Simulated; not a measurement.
# GdSi2Mn2, PBEsol: a self-consistent calculation at fixed positions

Program: an electronic-structure code (development build), plane waves with its own PAW datasets. The cell is a known structure type with other elements put in, at an estimated volume. It was generated, and needn't be a real material.

## Input

Lengths are in Å, energies in eV and positions fractional. Keys for the starting density, mixing and convergence are left out.

```yaml
crystal:
  lattice:
    - [0.0, 4.041563, 0.0]
    - [4.041563, 0.0, 0.0]
    - [2.020781, 2.020781, -5.27333]
  atoms:
    - { symbol: Gd, position: [0.0, 0.0, 0.0] }
    - { symbol: Si, position: [0.386, 0.386, 0.228] }
    - { symbol: Si, position: [0.614, 0.614, 0.772] }
    - { symbol: Mn, position: [0.75, 0.25, 0.5] }
    - { symbol: Mn, position: [0.25, 0.75, 0.5] }
kpoints:
  mp_grid: { grid: [5, 5, 4], shift: [0.5, 0.5, 0.0] }
magnetization:
  spin_polarized: false
scf:
  occupations: { method: gaussian, width: 0.0203 }
  lower_state_search: "off"
hamiltonian:
  pseudopotentials: { kind: paw }
  xc: pbesol
basis:
  ecutwfc: 420
```

## Result

- Free energy: -18202.6481 eV per cell, -3640.5296 eV per atom (its zero depends on the PAW datasets)
- Energy extrapolated to zero smearing: -18202.6366 eV per cell
- Valence electrons: 56
- k-points at the start of the run: 33
- Spin: not polarised

Electrons near each atom are the smooth valence density's integral over a sphere (radii in Å: Gd 1.40, Si 1.40, Mn 1.40). The spheres may overlap, only waves up to 11 Å⁻¹ are summed, and the values aren't ionic charges.

| Atom | Electrons |
|---|---|
| Gd 1 | 15.83 |
| Si 2 | 3.58 |
| Si 3 | 3.58 |
| Mn 4 | 14.53 |
| Mn 5 | 14.53 |

Long-wave Fourier components of the smooth valence density, as its integral over the cell times exp(-iG·r), in electrons:

| h k l | d, Å | Re | Im |
|---|---|---|---|
| 0 0 1 | 5.273 | -11.0 | 0.00 |
| 0 1 0 | 3.774 | 9.76 | 0.00 |
| 0 1 1 | 3.774 | 9.76 | 0.00 |
| 1 0 0 | 3.774 | 9.76 | 0.00 |
| 1 0 1 | 3.774 | 9.76 | 0.00 |
| 1 1 1 | 2.858 | -8.24 | 0.00 |
| 1 -1 0 | 2.858 | -8.24 | 0.00 |
| 0 1 2 | 2.652 | 10.1 | 0.00 |
| 0 1 -1 | 2.652 | 10.1 | 0.00 |
| 1 0 2 | 2.652 | 10.1 | 0.00 |
| 1 0 -1 | 2.652 | 10.1 | 0.00 |
| 0 0 2 | 2.637 | 26.9 | 0.00 |
| 1 1 0 | 2.513 | 27.3 | 0.00 |
| 1 -1 1 | 2.513 | 27.3 | 0.00 |

This state isn't known to be the ground state.
